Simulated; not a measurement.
# SiNb3, a composed functional: a self-consistent calculation at fixed positions

Program: an electronic-structure code (development build), plane waves with its own PAW datasets. The cell is strained, with displaced atoms. It was generated, and needn't be a real material.

## Input

Lengths are in Å, energies in eV and positions fractional. Keys for the starting density, mixing and convergence are left out.

```yaml
crystal:
  lattice:
    - [4.095555, -0.004404, -0.030619]
    - [-0.004404, 4.104352, 0.006824]
    - [-0.030619, 0.006824, 4.102299]
  atoms:
    - { symbol: Si, position: [0.96695, 0.04862, 0.102994] }
    - { symbol: Nb, position: [0.028505, 0.436961, 0.482932] }
    - { symbol: Nb, position: [0.506691, 0.06472, 0.503031] }
    - { symbol: Nb, position: [0.521642, 0.55778, 0.904165] }
kpoints:
  mp_grid: { grid: [3, 3, 3], shift: [0, 0, 0] }
magnetization:
  spin_polarized: false
scf:
  occupations: { method: gaussian, width: 0.2692 }
hamiltonian:
  pseudopotentials: { kind: paw }
  xc:
    exchange: pbe
    correlation: pbe
    exx: { coeff: 0.384, omega: 0.265 }
basis:
  ecutwfc: 420
```

## Result

The hybrid ran on the mesh above. Its free energy and density were then corrected to a 5×5×5 mesh, by adding the change that a PBE run showed between the two meshes.

- Free energy: -14300.5296 eV per cell, -3575.1324 eV per atom (its zero depends on the PAW datasets)
- Valence electrons: 43
- k-points at the start of the run: 14
- Spin: not polarised

Electrons near each atom are the smooth valence density's integral over a sphere (radii in Å: Si 1.40, Nb 1.40). The spheres may overlap, only waves up to 11 Å⁻¹ are summed, and the values aren't ionic charges.

| Atom | Electrons |
|---|---|
| Si 1 | 3.78 |
| Nb 2 | 11.83 |
| Nb 3 | 11.78 |
| Nb 4 | 11.51 |

Long-wave Fourier components of the smooth valence density, as its integral over the cell times exp(-iG·r), in electrons:

| h k l | d, Å | Re | Im |
|---|---|---|---|
| 0 1 0 | 4.104 | -6.48 | -4.58 |
| 0 0 1 | 4.102 | -9.04 | 3.04 |
| 1 0 0 | 4.095 | -7.06 | 0.45 |
| 1 0 -1 | 2.920 | -3.89 | 7.01 |
| 0 1 1 | 2.906 | -6.04 | 3.56 |
| 1 -1 0 | 2.902 | -4.31 | 3.24 |
| 0 1 -1 | 2.897 | -2.45 | 10.1 |
| 1 1 0 | 2.896 | -5.50 | -1.85 |
| 1 0 1 | 2.877 | -4.83 | -3.32 |
| 1 -1 -1 | 2.384 | 13.1 | -2.74 |
| 1 1 -1 | 2.375 | 12.0 | -5.73 |
| 1 1 1 | 2.357 | 13.9 | -0.36 |
| 1 -1 1 | 2.355 | 12.6 | 2.94 |
| 0 2 0 | 2.052 | 8.18 | -2.58 |

This state isn't known to be the ground state.
